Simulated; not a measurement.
# Ru2Ge2, BLYP: a self-consistent calculation at fixed positions

Program: an electronic-structure code (development build), plane waves with its own PAW datasets. The cell is a crystal's, with a point defect. It was generated, and needn't be a real material.

## Input

Lengths are in Å, energies in eV and positions fractional. Keys for the starting density, mixing and convergence are left out.

```yaml
crystal:
  lattice:
    - [0.011982, 4.161443, -0.002041]
    - [4.157902, 0.011982, 0.009124]
    - [2.07432, 2.089088, -4.841376]
  atoms:
    - { symbol: Ru, position: [0.762986, 0.245658, 0.503466] }
    - { symbol: Ru, position: [0.248608, 0.742488, 0.511054] }
    - { symbol: Ge, position: [0.36565, 0.3746, 0.256525] }
    - { symbol: Ge, position: [0.622711, 0.624922, 0.746487] }
kpoints:
  mp_grid: { grid: [5, 5, 4], shift: [0.5, 0.5, 0.5] }
magnetization:
  spin_polarized: false
scf:
  occupations: { method: fermi_dirac }
  lower_state_search: "off"
hamiltonian:
  pseudopotentials: { kind: paw }
  xc: blyp
basis:
  ecutwfc: 420
```

## Result

- Free energy: -20394.2292 eV per cell, -5098.5573 eV per atom (its zero depends on the PAW datasets)
- Energy extrapolated to zero smearing: -20394.1424 eV per cell
- Valence electrons: 60
- k-points at the start of the run: 50
- Spin: not polarised

Electrons near each atom are the smooth valence density's integral over a sphere (radii in Å: Ru 1.40, Ge 1.40). The spheres may overlap, only waves up to 11 Å⁻¹ are summed, and the values aren't ionic charges.

| Atom | Electrons |
|---|---|
| Ru 1 | 15.35 |
| Ru 2 | 15.35 |
| Ge 3 | 13.50 |
| Ge 4 | 13.58 |

Long-wave Fourier components of the smooth valence density, as the integral over the cell of the density times exp(-iG·r), in electrons:

| h k l | d, Å | Re | Im |
|---|---|---|---|
| 0 0 1 | 4.845 | -26.7 | 1.20 |
| 0 1 0 | 3.827 | -15.6 | -0.03 |
| 1 0 1 | 3.825 | -15.7 | -0.37 |
| 1 0 0 | 3.822 | -14.0 | -0.58 |
| 0 1 1 | 3.815 | -15.2 | 0.12 |
| 1 1 1 | 2.950 | 0.15 | 1.42 |
| 1 -1 0 | 2.933 | 0.22 | 2.09 |
| 0 1 -1 | 2.556 | 13.5 | 0.19 |
| 1 0 2 | 2.553 | 13.0 | 0.23 |
| 1 0 -1 | 2.550 | 12.0 | 0.61 |
| 0 1 2 | 2.545 | 13.8 | -0.27 |
| 1 1 0 | 2.522 | 15.7 | -0.02 |
| 1 1 2 | 2.517 | 15.3 | -1.47 |
| 1 -1 1 | 2.513 | 15.8 | -1.92 |

This state isn't known to be the ground state.
